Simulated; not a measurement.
# Pd2O2, PBE: a self-consistent calculation at fixed positions

Program: an electronic-structure code (development build), plane waves with its own PAW datasets. The cell is strained, with displaced atoms. It was generated, and needn't be a real material.

## Input

Lengths are in Å, energies in eV and positions fractional. Keys for the starting density, mixing and convergence are left out.

```yaml
crystal:
  lattice:
    - [5.948926, -0.000498, -0.016736]
    - [-0.000249, 2.965198, 0.008607]
    - [-0.014505, 0.01492, 5.179136]
  atoms:
    - { symbol: Pd, position: [0.994173, 0.010369, 0.007502], spin: 1, spin_axis: [-0.0028, 0.00288, 0.99999] }
    - { symbol: Pd, position: [0.500506, 0.011777, 0.988805], spin: -1, spin_axis: [-0.0028, 0.00288, 0.99999] }
    - { symbol: O, position: [0.251435, 0.505446, 0.506007] }
    - { symbol: O, position: [0.754353, 0.522333, 0.490266] }
kpoints:
  mp_grid: { grid: [3, 6, 4], shift: [0.5, 0.5, 0.0] }
magnetization:
  noncollinear: true
  spin_orbit: false
scf:
  occupations: { method: fermi_dirac }
hamiltonian:
  pseudopotentials: { kind: paw }
  xc: pbe
basis:
  ecutwfc: 420
```

## Result

- Free energy: -15068.0071 eV per cell, -3767.0018 eV per atom (its zero depends on the PAW datasets)
- Energy extrapolated to zero smearing: -15067.8751 eV per cell
- Valence electrons: 48
- k-points at the start of the run: 36
- Spin: spinor wavefunctions
- Total spin moment of the cell: about (0.0, 0.0, 3.9) μB

Electrons near each atom are the smooth valence density's integral over a sphere (radii in Å: Pd 1.40, O 0.95). The spheres may overlap, only waves up to 11 Å⁻¹ are summed, and the values aren't ionic charges. The spin moments are the program's own, under a smooth weight round each atom that overlaps its neighbours', so an atom can show some of a neighbour's spin and they needn't add up to the total.

| Atom | Electrons | Spin moment (x, y, z), μB |
|---|---|---|
| Pd 1 | 16.74 | 0.00, 0.00, 0.44 |
| Pd 2 | 16.74 | 0.00, 0.00, 0.44 |
| O 3 | 5.09 | 0.00, 0.00, 1.41 |
| O 4 | 5.09 | 0.00, 0.00, 1.40 |

Long-wave Fourier components of the smooth valence density, as the integral over the cell of the density times exp(-iG·r), in electrons:

| h k l | d, Å | Re | Im |
|---|---|---|---|
| 1 0 0 | 5.949 | 0.09 | 0.64 |
| 0 0 1 | 5.179 | 19.7 | 0.23 |
| 1 0 -1 | 3.917 | -0.59 | 2.17 |
| 1 0 1 | 3.895 | 0.42 | -1.05 |
| 2 0 0 | 2.974 | 14.5 | 1.08 |
| 0 1 0 | 2.965 | 14.4 | -0.86 |
| 1 -1 0 | 2.654 | 0.31 | 0.35 |
| 1 1 0 | 2.654 | -0.45 | 0.56 |
| 0 0 2 | 2.590 | 28.0 | 0.65 |
| 2 0 -1 | 2.586 | 27.8 | 0.08 |
| 0 1 1 | 2.580 | 27.8 | -1.75 |
| 2 0 1 | 2.573 | 27.8 | 0.73 |
| 0 1 -1 | 2.567 | 27.6 | -2.38 |
| 1 0 -2 | 2.379 | 0.77 | 2.55 |

This state isn't known to be the ground state.
